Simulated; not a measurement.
# C8H4N2, PBE: a self-consistent calculation at fixed positions

Program: an electronic-structure code (development build), plane waves with its own PAW datasets. The cell comes from a database entry, at a slightly scaled volume.

## Input

Lengths are in Å, energies in eV and positions fractional. Keys for the starting density, mixing and convergence are left out.

```yaml
crystal:
  lattice:
    - [3.805891, 0.0, 0.0]
    - [-0.882472, 6.432208, 0.0]
    - [-0.355565, -3.088046, 6.624848]
  atoms:
    - { symbol: C, position: [0.37603, 0.40464, 0.29675] }
    - { symbol: C, position: [0.62397, 0.59536, 0.70325] }
    - { symbol: C, position: [0.2432, 0.30379, 0.085] }
    - { symbol: C, position: [0.7568, 0.69621, 0.915] }
    - { symbol: C, position: [0.3633, 0.63619, 0.41462] }
    - { symbol: C, position: [0.6367, 0.36381, 0.58538] }
    - { symbol: H, position: [0.25833, 0.738581, 0.347921] }
    - { symbol: H, position: [0.74167, 0.261419, 0.652079] }
    - { symbol: C, position: [0.48809, 0.732, 0.61904] }
    - { symbol: C, position: [0.51191, 0.268, 0.38096] }
    - { symbol: H, position: [0.480669, 0.909687, 0.71223] }
    - { symbol: H, position: [0.519331, 0.090313, 0.28777] }
    - { symbol: "N", position: [0.1351, 0.22131, 0.9152] }
    - { symbol: "N", position: [0.8649, 0.77869, 0.0848] }
kpoints:
  mp_grid: { grid: [5, 3, 3], shift: [0.0, 0.0, 0.0] }
magnetization:
  spin_polarized: false
scf:
  occupations: { method: fermi_dirac }
  lower_state_search: "off"
hamiltonian:
  pseudopotentials: { kind: paw }
  xc: pbe
basis:
  ecutwfc: 420
```

## Result

- Free energy: -2836.7887 eV per cell, -202.6278 eV per atom (its zero depends on the PAW datasets)
- Energy extrapolated to zero smearing: -2836.7887 eV per cell
- Valence electrons: 46
- k-points at the start of the run: 23
- Spin: not polarised

Electrons near each atom are the smooth valence density's integral over a sphere (radii in Å: C 1.06, H 0.66, N 1.02). The spheres may overlap, only waves up to 11 Å⁻¹ are summed, and the values aren't ionic charges.

| Atom | Electrons |
|---|---|
| C 1 | 4.77 |
| C 2 | 4.77 |
| C 3 | 4.92 |
| C 4 | 4.92 |
| C 5 | 4.69 |
| C 6 | 4.69 |
| H 7 | 0.88 |
| H 8 | 0.88 |
| C 9 | 4.68 |
| C 10 | 4.68 |
| H 11 | 0.88 |
| H 12 | 0.88 |
| N 13 | 5.26 |
| N 14 | 5.26 |

Long-wave Fourier components of the smooth valence density, as its integral over the cell times exp(-iG·r), in electrons:

| h k l | d, Å | Re | Im |
|---|---|---|---|
| 0 0 1 | 6.625 | -0.81 | 0.00 |
| 0 1 0 | 5.830 | -10.2 | 0.00 |
| 0 1 -1 | 5.742 | 9.05 | 0.00 |
| 1 0 0 | 3.745 | -9.21 | 0.00 |
| 0 1 1 | 3.674 | 1.63 | 0.00 |
| 0 1 -2 | 3.608 | -4.14 | 0.00 |
| 1 0 -1 | 3.435 | 18.5 | 0.00 |
| 1 -1 0 | 3.429 | 13.0 | 0.00 |
| 0 0 2 | 3.312 | 2.85 | 0.00 |
| 1 -1 1 | 3.240 | 7.77 | 0.00 |
| 0 2 -1 | 3.216 | -8.65 | 0.00 |
| 1 0 1 | 3.110 | 6.37 | 0.00 |
| 1 1 -1 | 3.043 | -24.6 | 0.00 |
| 1 1 0 | 2.931 | -1.64 | 0.00 |

This state isn't known to be the ground state.
